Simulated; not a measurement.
# C2H4, a composed functional: a self-consistent calculation at fixed positions

Program: an electronic-structure code (development build), plane waves with its own PAW datasets. The system is an isolated atom, molecule or cluster in a periodic box.

## Input

Lengths are in Å, energies in eV and positions fractional. Keys for the starting density, mixing and convergence are left out.

```yaml
crystal:
  lattice:
    - [10.655744, 0.0, 0.0]
    - [0.0, 11.565833, 0.0]
    - [0.0, 0.0, 10.193798]
  atoms:
    - { symbol: C, position: [0.501165076, 0.452863604, 0.562011156], spin: 1.0 }
    - { symbol: C, position: [0.497523777, 0.54308275, 0.450734541], spin: 1.0 }
    - { symbol: H, position: [0.408299384, 0.428037466, 0.579510198] }
    - { symbol: H, position: [0.553113234, 0.379874035, 0.527942752] }
    - { symbol: H, position: [0.591700616, 0.564483978, 0.420489802] }
    - { symbol: H, position: [0.453523613, 0.620125965, 0.483963215] }
kpoints:
  mp_grid: { grid: [1, 1, 1], shift: [0.0, 0.0, 0.0] }
magnetization:
  spin_polarized: true
scf:
  occupations: { method: fermi_dirac }
hamiltonian:
  pseudopotentials: { kind: paw }
  xc: { exchange: b88, correlation: pbe }
basis:
  ecutwfc: 420
```

## Result

- Free energy: -565.1397 eV per cell, -94.1900 eV per atom (its zero depends on the PAW datasets)
- Energy extrapolated to zero smearing: -565.1397 eV per cell
- Valence electrons: 12
- k-points at the start of the run: 1
- Spin: collinear, with every site's spin moment under 0.01 μB

Electrons near each atom are the smooth valence density's integral over a sphere (radii in Å: C 1.06, H 0.66). The spheres may overlap, only waves up to 11 Å⁻¹ are summed, and the values aren't ionic charges.

| Atom | Electrons |
|---|---|
| C 1 | 4.26 |
| C 2 | 4.23 |
| H 3 | 0.93 |
| H 4 | 0.90 |
| H 5 | 0.89 |
| H 6 | 0.90 |

Long-wave Fourier components of the smooth valence density, as its integral over the cell times exp(-iG·r), in electrons:

| h k l | d, Å | Re | Im |
|---|---|---|---|
| 0 1 0 | 11.566 | -10.6 | -0.14 |
| 1 0 0 | 10.656 | -11.1 | 0.01 |
| 0 0 1 | 10.194 | -10.7 | 0.37 |
| 1 1 0 | 7.837 | 9.83 | 0.12 |
| 1 -1 0 | 7.837 | 9.85 | -0.13 |
| 0 1 1 | 7.647 | 10.7 | -0.22 |
| 0 1 -1 | 7.647 | 8.23 | 0.39 |
| 1 0 1 | 7.366 | 10.3 | -0.35 |
| 1 0 -1 | 7.366 | 9.62 | 0.34 |
| 1 1 1 | 6.213 | -10.2 | 0.23 |
| 1 1 -1 | 6.213 | -7.40 | -0.36 |
| 1 -1 1 | 6.213 | -7.94 | 0.36 |
| 1 -1 -1 | 6.213 | -9.58 | -0.21 |
| 0 2 0 | 5.783 | 7.16 | 0.20 |

This state isn't known to be the ground state.
